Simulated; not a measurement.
# N2Ti2I2, a composed functional: a self-consistent calculation at fixed positions

Program: an electronic-structure code (development build), plane waves with its own PAW datasets. The cell is strained, with displaced atoms. It was generated, and needn't be a real material.

## Input

Lengths are in Å, energies in eV and positions fractional. Keys for the starting density, mixing and convergence are left out.

```yaml
crystal:
  lattice:
    - [3.920217, -0.003503, 0.001157]
    - [-0.003124, 3.494216, 0.005102]
    - [0.002629, 0.012999, 8.886806]
  atoms:
    - { symbol: "N", position: [0.981509, 0.986667, 0.957929] }
    - { symbol: "N", position: [0.493955, 0.501585, 0.025628] }
    - { symbol: Ti, position: [0.98469, 0.522473, 0.07985], spin: 1.0 }
    - { symbol: Ti, position: [0.498878, 0.007711, 0.915867], spin: 1.0 }
    - { symbol: I, position: [0.019739, 0.989197, 0.313192] }
    - { symbol: I, position: [0.500339, 0.478438, 0.687126] }
kpoints:
  mp_grid: { grid: [3, 3, 1], shift: [0, 0, 0] }
magnetization:
  spin_polarized: true
scf:
  occupations: { method: fermi_dirac }
hamiltonian:
  pseudopotentials: { kind: paw }
  xc:
    exchange: hjs_pbesol
    correlation: pbesol
    exx: { coeff: 0.185, omega: 0.29 }
basis:
  ecutwfc: 420
```

## Result

The hybrid ran on the mesh above. Its free energy and density were then corrected to a 5×5×2 mesh, by adding the change that a PBEsol run showed between the two meshes.

- Free energy: -20628.1158 eV per cell, -3438.0193 eV per atom (its zero depends on the PAW datasets)
- Valence electrons: 68
- k-points at the start of the run: 5
- Spin: collinear, with every site's spin moment under 0.01 μB

Electrons near each atom are the smooth valence density's integral over a sphere (radii in Å: N 1.02, Ti 1.40, I 1.40). The spheres may overlap, only waves up to 11 Å⁻¹ are summed, and the values aren't ionic charges.

| Atom | Electrons |
|---|---|
| N 1 | 5.01 |
| N 2 | 5.03 |
| Ti 3 | 11.49 |
| Ti 4 | 11.67 |
| I 5 | 15.19 |
| I 6 | 15.21 |

Long-wave Fourier components of the smooth valence density, as its integral over the cell times exp(-iG·r), in electrons:

| h k l | d, Å | Re | Im |
|---|---|---|---|
| 0 0 1 | 8.887 | 16.5 | 0.77 |
| 0 0 2 | 4.443 | -1.34 | 1.10 |
| 1 0 0 | 3.920 | -0.18 | -0.39 |
| 1 0 1 | 3.587 | -1.12 | -26.2 |
| 1 0 -1 | 3.586 | 1.06 | 29.1 |
| 0 1 0 | 3.494 | 0.14 | 0.34 |
| 0 1 1 | 3.255 | 2.51 | -9.64 |
| 0 1 -1 | 3.249 | -2.84 | 12.1 |
| 0 0 3 | 2.962 | 24.4 | 0.82 |
| 1 0 2 | 2.941 | 1.31 | 6.13 |
| 1 0 -2 | 2.939 | -1.17 | -3.26 |
| 0 1 2 | 2.751 | -0.98 | 28.3 |
| 0 1 -2 | 2.743 | -0.19 | -26.1 |
| 1 -1 0 | 2.611 | 11.1 | -4.54 |

This state isn't known to be the ground state.
